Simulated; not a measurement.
# OsO6TeBa2, PBE: a self-consistent calculation at fixed positions

Program: an electronic-structure code (development build), plane waves with its own PAW datasets. The cell is a known structure type with other elements put in, at an estimated volume. It was generated, and needn't be a real material.

## Input

Lengths are in Å, energies in eV and positions fractional. Keys for the starting density, mixing and convergence are left out.

```yaml
crystal:
  lattice:
    - [0.0, 5.670647, 0.0]
    - [5.670647, 0.0, 0.0]
    - [2.835323, 2.835323, -4.383408]
  atoms:
    - { symbol: Os, position: [0.0, 0.0, 0.0] }
    - { symbol: O, position: [0.244, 0.263, 0.0] }
    - { symbol: O, position: [0.263, 0.756, 0.0] }
    - { symbol: O, position: [0.756, 0.737, 0.0] }
    - { symbol: O, position: [0.737, 0.244, 0.0] }
    - { symbol: Te, position: [0.5, 0.5, 0.0] }
    - { symbol: O, position: [0.281, 0.281, 0.438] }
    - { symbol: O, position: [0.719, 0.719, 0.562] }
    - { symbol: Ba, position: [0.75, 0.25, 0.5] }
    - { symbol: Ba, position: [0.25, 0.75, 0.5] }
kpoints:
  mp_grid: { grid: [4, 4, 4], shift: [0.0, 0.0, 0.5] }
magnetization:
  spin_polarized: false
scf:
  occupations: { method: cold, width: 0.0159 }
  lower_state_search: "off"
hamiltonian:
  pseudopotentials: { kind: paw }
  xc: pbe
basis:
  ecutwfc: 420
```

## Result

- Free energy: -33667.7240 eV per cell, -3366.7724 eV per atom (its zero depends on the PAW datasets)
- Energy extrapolated to zero smearing: -33667.7238 eV per cell
- Valence electrons: 88
- k-points at the start of the run: 12
- Spin: not polarised

Electrons near each atom are the smooth valence density's integral over a sphere (radii in Å: Os 1.40, O 0.95, Te 1.40, Ba 1.40). The spheres may overlap, only waves up to 11 Å⁻¹ are summed, and the values aren't ionic charges.

| Atom | Electrons |
|---|---|
| Os 1 | 14.92 |
| O 2 | 5.75 |
| O 3 | 5.75 |
| O 4 | 5.75 |
| O 5 | 5.75 |
| Te 6 | 15.15 |
| O 7 | 5.71 |
| O 8 | 5.71 |
| Ba 9 | 7.40 |
| Ba 10 | 7.40 |

Long-wave Fourier components of the smooth valence density, as its integral over the cell times exp(-iG·r), in electrons:

| h k l | d, Å | Re | Im |
|---|---|---|---|
| 0 1 0 | 4.761 | -2.40 | 0.00 |
| 0 1 1 | 4.761 | -2.40 | 0.00 |
| 1 0 0 | 4.761 | -2.40 | 0.00 |
| 1 0 1 | 4.761 | -2.40 | 0.00 |
| 0 0 1 | 4.383 | 23.5 | 0.00 |
| 1 1 1 | 4.010 | 22.4 | 0.00 |
| 1 -1 0 | 4.010 | 22.4 | 0.00 |
| 1 1 0 | 2.959 | 16.3 | 0.00 |
| 1 1 2 | 2.959 | 16.3 | 0.00 |
| 1 -1 -1 | 2.959 | 16.3 | 0.00 |
| 1 -1 1 | 2.959 | 16.3 | 0.00 |
| 0 2 1 | 2.835 | 14.9 | 0.00 |
| 2 0 1 | 2.835 | 14.9 | 0.00 |
| 0 1 2 | 2.598 | 3.68 | 0.00 |

This state isn't known to be the ground state.
